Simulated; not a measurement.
# Sn2S2Ni3Cu, PBE +U with spin-orbit coupling: a self-consistent calculation at fixed positions

Program: an electronic-structure code (development build), plane waves with its own PAW datasets. The cell is a crystal's, with a point defect. It was generated, and needn't be a real material.

## Input

Lengths are in Å, energies in eV and positions fractional. Keys for the starting density, mixing and convergence are left out.

```yaml
crystal:
  lattice:
    - [5.630128, 0.030068, -0.013165]
    - [2.783218, 4.950788, 0.000569]
    - [2.754778, 1.643919, 4.639428]
  atoms:
    - { symbol: Sn, position: [0.510347, 0.497216, 0.492913] }
    - { symbol: S, position: [0.211553, 0.212072, 0.230769] }
    - { symbol: S, position: [0.793598, 0.768834, 0.797763] }
    - { symbol: Sn, position: [0.995006, 0.007789, 0.003857] }
    - { symbol: Ni, position: [0.002537, 0.503465, 0.50144], spin: 2, spin_axis: [0.48839, 0.29145, 0.82252] }
    - { symbol: Ni, position: [0.517166, 0.999224, 0.484031], spin: 2, spin_axis: [0.48839, 0.29145, 0.82252] }
    - { symbol: Ni, position: [0.508263, 0.495282, 0.996116], spin: 2, spin_axis: [0.48839, 0.29145, 0.82252] }
    - { symbol: Cu, position: [0.098109, 0.516998, 0.920305], spin: 1, spin_axis: [0.48839, 0.29145, 0.82252] }
kpoints:
  mp_grid: { grid: [4, 4, 4], shift: [0.5, 0.0, 0.5] }
magnetization:
  noncollinear: true
  spin_orbit: true
scf:
  occupations: { method: fermi_dirac }
hamiltonian:
  pseudopotentials: { kind: paw_fr }
  xc: pbe
  hubbard:
    projectors: all-electron-ortho-atomic
    sites:
      - { species: Cu, l: d, u_eff: 6.3 }
      - { species: Ni, l: d, u_eff: 1.94 }
basis:
  ecutwfc: 420
```

## Result

- Free energy: -37997.6929 eV per cell, -4749.7116 eV per atom (its zero depends on the PAW datasets)
- Energy extrapolated to zero smearing: -37997.6552 eV per cell
- Valence electrons: 113
- k-points at the start of the run: 64
- Spin: spinor wavefunctions, with every site's spin moment under 0.01 μB

Electrons near each atom are the smooth valence density's integral over a sphere (radii in Å: Sn 1.40, S 1.32, Ni 1.38, Cu 1.40). The spheres may overlap, only waves up to 11 Å⁻¹ are summed, and the values aren't ionic charges.

| Atom | Electrons |
|---|---|
| Sn 1 | 12.19 |
| S 2 | 5.92 |
| S 3 | 6.13 |
| Sn 4 | 12.14 |
| Ni 5 | 17.71 |
| Ni 6 | 17.62 |
| Ni 7 | 17.71 |
| Cu 8 | 20.22 |

Eigenvalues of the Hubbard occupation matrices (spin and orbital together):

- Ni 5 3d: 0.76 0.76 0.90 0.90 0.93 0.93 0.95 0.95 0.96 0.96
- Ni 6 3d: 0.76 0.76 0.89 0.89 0.93 0.93 0.95 0.95 0.96 0.96
- Ni 7 3d: 0.77 0.77 0.89 0.89 0.93 0.93 0.95 0.95 0.96 0.96
- Cu 8 3d: 0.94 0.94 0.97 0.97 0.98 0.98 0.98 0.98 0.99 0.99

Long-wave Fourier components of the smooth valence density, as its integral over the cell times exp(-iG·r), in electrons:

| h k l | d, Å | Re | Im |
|---|---|---|---|
| 0 1 0 | 4.655 | -31.1 | 1.12 |
| 0 0 1 | 4.644 | 0.70 | 6.10 |
| 1 0 0 | 4.631 | 0.10 | -6.41 |
| 1 1 1 | 4.595 | 26.1 | 2.77 |
| 1 1 0 | 4.024 | -14.2 | 11.6 |
| 0 1 1 | 4.023 | -17.1 | -9.03 |
| 1 0 1 | 3.984 | 14.1 | -0.60 |
| 1 0 -1 | 2.851 | 12.7 | -14.5 |
| 0 1 -1 | 2.848 | -4.80 | 9.52 |
| 1 -1 0 | 2.842 | -5.61 | 6.91 |
| 1 2 1 | 2.840 | 18.8 | -4.63 |
| 1 1 2 | 2.820 | -8.48 | -4.74 |
| 2 1 1 | 2.815 | -4.49 | 11.0 |
| 1 1 -1 | 2.433 | 32.4 | 9.64 |

This state isn't known to be the ground state.
